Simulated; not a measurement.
# C2PtRb2, a composed functional: a self-consistent calculation at fixed positions

Program: an electronic-structure code (development build), plane waves with its own PAW datasets. The cell is strained, with displaced atoms. It was generated, and needn't be a real material.

## Input

Lengths are in Å, energies in eV and positions fractional. Keys for the starting density, mixing and convergence are left out.

```yaml
crystal:
  lattice:
    - [5.373932, -0.009006, 0.073855]
    - [-2.694765, 4.637761, -0.072019]
    - [0.07187, -0.039431, 5.254702]
  atoms:
    - { symbol: C, position: [0.017964, 0.003223, 0.377506] }
    - { symbol: C, position: [0.983089, 0.987636, 0.612111] }
    - { symbol: Pt, position: [0.008077, 0.019875, 0.986225] }
    - { symbol: Rb, position: [0.327621, 0.665434, 0.274357] }
    - { symbol: Rb, position: [0.674357, 0.33915, 0.729294] }
kpoints:
  mp_grid: { grid: [3, 3, 2], shift: [0, 0, 0] }
magnetization:
  spin_polarized: false
scf:
  occupations: { method: fermi_dirac, width: 0.0685 }
hamiltonian:
  pseudopotentials: { kind: paw }
  xc:
    exchange: pbe
    correlation: pbe
    exx: { coeff: 0.23, omega: 0.236 }
basis:
  ecutwfc: 420
```

## Result

The hybrid ran on the mesh above. Its free energy and density were then corrected to a 4×4×4 mesh, by adding the change that a PBE run showed between the two meshes.

- Free energy: -19566.4104 eV per cell, -3913.2821 eV per atom (its zero depends on the PAW datasets)
- Valence electrons: 44
- k-points at the start of the run: 10
- Spin: not polarised

Electrons near each atom are the smooth valence density's integral over a sphere (radii in Å: C 1.06, Pt 1.40, Rb 1.40). The spheres may overlap, only waves up to 11 Å⁻¹ are summed, and the values aren't ionic charges.

| Atom | Electrons |
|---|---|
| C 1 | 4.33 |
| C 2 | 4.40 |
| Pt 3 | 17.26 |
| Rb 4 | 7.47 |
| Rb 5 | 7.48 |

Long-wave Fourier components of the smooth valence density, as its integral over the cell times exp(-iG·r), in electrons:

| h k l | d, Å | Re | Im |
|---|---|---|---|
| 0 0 1 | 5.253 | 8.29 | 1.18 |
| 1 -1 0 | 4.654 | 14.7 | 0.83 |
| 1 0 0 | 4.641 | 15.3 | -0.73 |
| 0 1 0 | 4.633 | 14.6 | -1.54 |
| 1 -1 1 | 3.539 | 17.3 | 1.98 |
| 1 0 1 | 3.506 | -0.16 | 0.46 |
| 0 1 -1 | 3.501 | 0.51 | -2.56 |
| 1 0 -1 | 3.451 | 17.9 | -1.50 |
| 0 1 1 | 3.449 | 17.1 | -0.97 |
| 1 -1 -1 | 3.430 | 0.87 | -0.05 |
| 2 -1 0 | 2.686 | 20.7 | 0.10 |
| 1 -2 0 | 2.681 | 20.5 | 1.82 |
| 1 1 0 | 2.674 | 20.4 | -1.73 |
| 0 0 2 | 2.626 | 3.30 | 1.86 |

This state isn't known to be the ground state.
